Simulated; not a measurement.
# Mn2Sb2, PBE: a self-consistent calculation at fixed positions

Program: an electronic-structure code (development build), plane waves with its own PAW datasets. The cell is a known structure type with other elements put in, at an estimated volume. It was generated, and needn't be a real material.

## Input

Lengths are in Å, energies in eV and positions fractional. Keys for the starting density, mixing and convergence are left out.

```yaml
crystal:
  lattice:
    - [5.69186988, 2.84593494, 2.84593494]
    - [2.84593494, 5.69186988, 2.84593494]
    - [2.84593494, 2.84593494, 5.69186988]
  atoms:
    - { symbol: Mn, position: [0.0, 0.0, 0.0], spin: 4.0 }
    - { symbol: Mn, position: [0.5, 0.5, 0.5], spin: 4.0 }
    - { symbol: Sb, position: [0.25, 0.25, 0.25] }
    - { symbol: Sb, position: [0.75, 0.75, 0.75] }
kpoints:
  mp_grid: { grid: [5, 5, 5], shift: [0.5, 0.5, 0.5] }
magnetization:
  spin_polarized: true
scf:
  occupations: { method: gaussian, width: 0.0876 }
hamiltonian:
  pseudopotentials: { kind: paw }
  xc: pbe
basis:
  ecutwfc: 420
```

## Result

- Free energy: -20765.9565 eV per cell, -5191.4891 eV per atom (its zero depends on the PAW datasets)
- Energy extrapolated to zero smearing: -20765.9539 eV per cell
- Valence electrons: 60
- k-points at the start of the run: 19
- Spin: collinear
- Total spin moment of the cell: about 7.9 μB

Electrons near each atom are the smooth valence density's integral over a sphere (radii in Å: Mn 1.40, Sb 1.40). The spheres may overlap, only waves up to 11 Å⁻¹ are summed, and the values aren't ionic charges. The spin moments are the program's own, from other spheres that don't overlap.

| Atom | Electrons | Spin moment, μB |
|---|---|---|
| Mn 1 | 14.01 | 3.92 |
| Mn 2 | 14.01 | 3.92 |
| Sb 3 | 13.14 | -0.11 |
| Sb 4 | 13.14 | -0.11 |

Long-wave Fourier components of the smooth valence density, as its integral over the cell times exp(-iG·r), in electrons:

| h k l | d, Å | Re | Im |
|---|---|---|---|
| 0 1 1 | 3.286 | 2.66 | 0.00 |
| 1 1 0 | 3.286 | 2.66 | 0.00 |
| 1 0 1 | 3.286 | 2.66 | 0.00 |
| 2 2 2 | 3.286 | 2.68 | 0.00 |
| 1 1 2 | 2.846 | 36.9 | 0.00 |
| 1 2 1 | 2.846 | 36.9 | 0.00 |
| 2 1 1 | 2.846 | 36.9 | 0.00 |
| 0 1 -1 | 2.012 | 26.9 | 0.00 |
| 2 3 3 | 2.012 | 26.9 | 0.00 |
| 1 0 -1 | 2.012 | 26.9 | 0.00 |
| 1 -1 0 | 2.012 | 26.9 | 0.00 |
| 3 2 3 | 2.012 | 26.9 | 0.00 |
| 3 3 2 | 2.012 | 26.9 | 0.00 |
| 0 0 2 | 1.716 | 3.18 | 0.00 |

This state isn't known to be the ground state.
